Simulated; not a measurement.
# S8PbMo6, PBE: a self-consistent calculation at fixed positions

Program: an electronic-structure code (development build), plane waves with its own PAW datasets. The cell is a slab in vacuum. It was generated, and needn't be a real material.

## Input

Lengths are in Å, energies in eV and positions fractional. Keys for the starting density, mixing and convergence are left out.

```yaml
crystal:
  lattice:
    - [6.579192, 0.0, 0.0]
    - [0.043104, 6.605359, 0.0]
    - [0.0, 0.0, 18.157122]
  atoms:
    - { symbol: S, position: [0.265313, 0.216247, 0.273773] }
    - { symbol: S, position: [0.764096, 0.752636, 0.09264] }
    - { symbol: S, position: [0.383355, 0.120321, 0.085631] }
    - { symbol: S, position: [0.741864, 0.359297, 0.231486] }
    - { symbol: S, position: [0.137136, 0.713826, 0.322248] }
    - { symbol: S, position: [0.624737, 0.849485, 0.271105] }
    - { symbol: S, position: [0.264451, 0.605397, 0.138596] }
    - { symbol: S, position: [0.872913, 0.252758, 0.044123] }
    - { symbol: Pb, position: [0.007804, 0.979372, 0.179597] }
    - { symbol: Mo, position: [0.237827, 0.417594, 0.023693], spin: 2.0 }
    - { symbol: Mo, position: [0.588552, 0.201318, 0.337313], spin: -2.0 }
    - { symbol: Mo, position: [0.435513, 0.537393, 0.266725], spin: 2.0 }
    - { symbol: Mo, position: [0.787294, 0.545613, 0.339462], spin: -2.0 }
    - { symbol: Mo, position: [0.44495, 0.776929, 0.029991], spin: 2.0 }
    - { symbol: Mo, position: [0.605207, 0.436786, 0.099445], spin: -2.0 }
kpoints:
  mp_grid: { grid: [3, 3, 1], shift: [0.0, 0.5, 0.0] }
magnetization:
  spin_polarized: true
scf:
  occupations: { method: cold, width: 0.0372 }
hamiltonian:
  pseudopotentials: { kind: paw }
  xc: pbe
basis:
  ecutwfc: 420
```

## Result

- Free energy: -48854.1673 eV per cell, -3256.9445 eV per atom (its zero depends on the PAW datasets)
- Energy extrapolated to zero smearing: -48854.1677 eV per cell
- Valence electrons: 146
- k-points at the start of the run: 5
- Spin: collinear
- Total spin moment of the cell: about -0.2 μB

Electrons near each atom are the smooth valence density's integral over a sphere (radii in Å: S 1.32, Pb 1.40, Mo 1.40). The spheres may overlap, only waves up to 11 Å⁻¹ are summed, and the values aren't ionic charges. The spin moments are the program's own, from other spheres that don't overlap.

| Atom | Electrons | Spin moment, μB |
|---|---|---|
| S 1 | 5.33 | -0.01 |
| S 2 | 5.41 | -0.01 |
| S 3 | 5.36 | 0.01 |
| S 4 | 5.57 | 0.00 |
| S 5 | 5.23 | -0.01 |
| S 6 | 5.33 | 0.00 |
| S 7 | 5.37 | 0.01 |
| S 8 | 5.28 | -0.01 |
| Pb 9 | 11.82 | 0.00 |
| Mo 10 | 12.47 | 1.03 |
| Mo 11 | 12.57 | -0.81 |
| Mo 12 | 12.71 | 0.00 |
| Mo 13 | 12.56 | 0.68 |
| Mo 14 | 12.50 | -0.92 |
| Mo 15 | 12.65 | -0.14 |

Long-wave Fourier components of the smooth valence density, as its integral over the cell times exp(-iG·r), in electrons:

| h k l | d, Å | Re | Im |
|---|---|---|---|
| 0 0 1 | 18.157 | 44.0 | -97.1 |
| 0 0 2 | 9.079 | -14.6 | -17.0 |
| 0 1 0 | 6.605 | -28.5 | -2.72 |
| 1 0 0 | 6.579 | -28.1 | 4.03 |
| 0 1 1 | 6.207 | -8.98 | 19.0 |
| 0 1 -1 | 6.207 | -4.25 | -14.2 |
| 1 0 1 | 6.186 | 1.40 | 1.87 |
| 1 0 -1 | 6.186 | -18.4 | -31.1 |
| 0 0 3 | 6.052 | 38.5 | -12.3 |
| 0 1 2 | 5.341 | 1.34 | -3.25 |
| 0 1 -2 | 5.341 | -5.29 | 5.08 |
| 1 0 2 | 5.327 | -11.8 | -13.8 |
| 1 0 -2 | 5.327 | 7.56 | -10.0 |
| 1 1 0 | 4.677 | 19.8 | -0.39 |

This state isn't known to be the ground state.
